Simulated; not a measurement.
# LiAgSi6, r2SCAN: a self-consistent calculation at fixed positions

Program: an electronic-structure code (development build), plane waves with its own PAW datasets. The cell is a known structure type with other elements put in, at an estimated volume. It was generated, and needn't be a real material.

## Input

Lengths are in Å, energies in eV and positions fractional. Keys for the starting density, mixing and convergence are left out.

```yaml
crystal:
  lattice:
    - [5.461474, 0.0, 0.0]
    - [-2.730737, 4.729778, 0.0]
    - [0.0, -3.153182, 4.91578]
  atoms:
    - { symbol: Li, position: [0.5, 0.0, 0.5] }
    - { symbol: Ag, position: [0.0, 0.0, 0.0] }
    - { symbol: Si, position: [0.399, 0.214, 0.24] }
    - { symbol: Si, position: [0.026, 0.425, 0.24] }
    - { symbol: Si, position: [0.815, 0.841, 0.24] }
    - { symbol: Si, position: [0.601, 0.786, 0.76] }
    - { symbol: Si, position: [0.974, 0.575, 0.76] }
    - { symbol: Si, position: [0.185, 0.159, 0.76] }
kpoints:
  mp_grid: { grid: [4, 5, 4], shift: [0.0, 0.0, 0.0] }
magnetization:
  spin_polarized: false
scf:
  occupations: { method: fermi_dirac, width: 0.0227 }
  lower_state_search: "off"
hamiltonian:
  pseudopotentials: { kind: paw }
  xc: r2scan
basis:
  ecutwfc: 500
```

## Result

- Free energy: -11625.2139 eV per cell, -1453.1517 eV per atom (its zero depends on the PAW datasets)
- Energy extrapolated to zero smearing: -11625.2099 eV per cell
- Valence electrons: 46
- k-points at the start of the run: 42
- Spin: not polarised

Electrons near each atom are the smooth valence density's integral over a sphere (radii in Å: Li 1.40, Ag 1.40, Si 1.40). The spheres may overlap, only waves up to 11 Å⁻¹ are summed, and the values aren't ionic charges.

| Atom | Electrons |
|---|---|
| Li 1 | 3.17 |
| Ag 2 | 20.43 |
| Si 3 | 3.82 |
| Si 4 | 3.82 |
| Si 5 | 3.82 |
| Si 6 | 3.82 |
| Si 7 | 3.82 |
| Si 8 | 3.82 |

Long-wave Fourier components of the smooth valence density, as its integral over the cell times exp(-iG·r), in electrons:

| h k l | d, Å | Re | Im |
|---|---|---|---|
| 0 0 1 | 4.916 | 14.4 | 0.00 |
| 0 1 -1 | 4.504 | 15.7 | 0.00 |
| 1 0 0 | 4.504 | 15.7 | 0.00 |
| 1 -1 0 | 4.504 | 15.7 | 0.00 |
| 0 1 0 | 3.981 | 16.4 | 0.00 |
| 1 0 -1 | 3.981 | 16.4 | 0.00 |
| 1 -1 1 | 3.981 | 16.4 | 0.00 |
| 0 1 -2 | 2.908 | 14.4 | 0.00 |
| 1 0 1 | 2.908 | 14.4 | 0.00 |
| 1 -1 -1 | 2.908 | 14.4 | 0.00 |
| 1 1 -1 | 2.731 | 11.5 | 0.00 |
| 1 -2 1 | 2.731 | 11.4 | 0.00 |
| 2 -1 0 | 2.731 | 11.4 | 0.00 |
| 0 1 1 | 2.503 | 8.53 | 0.00 |

This state isn't known to be the ground state.
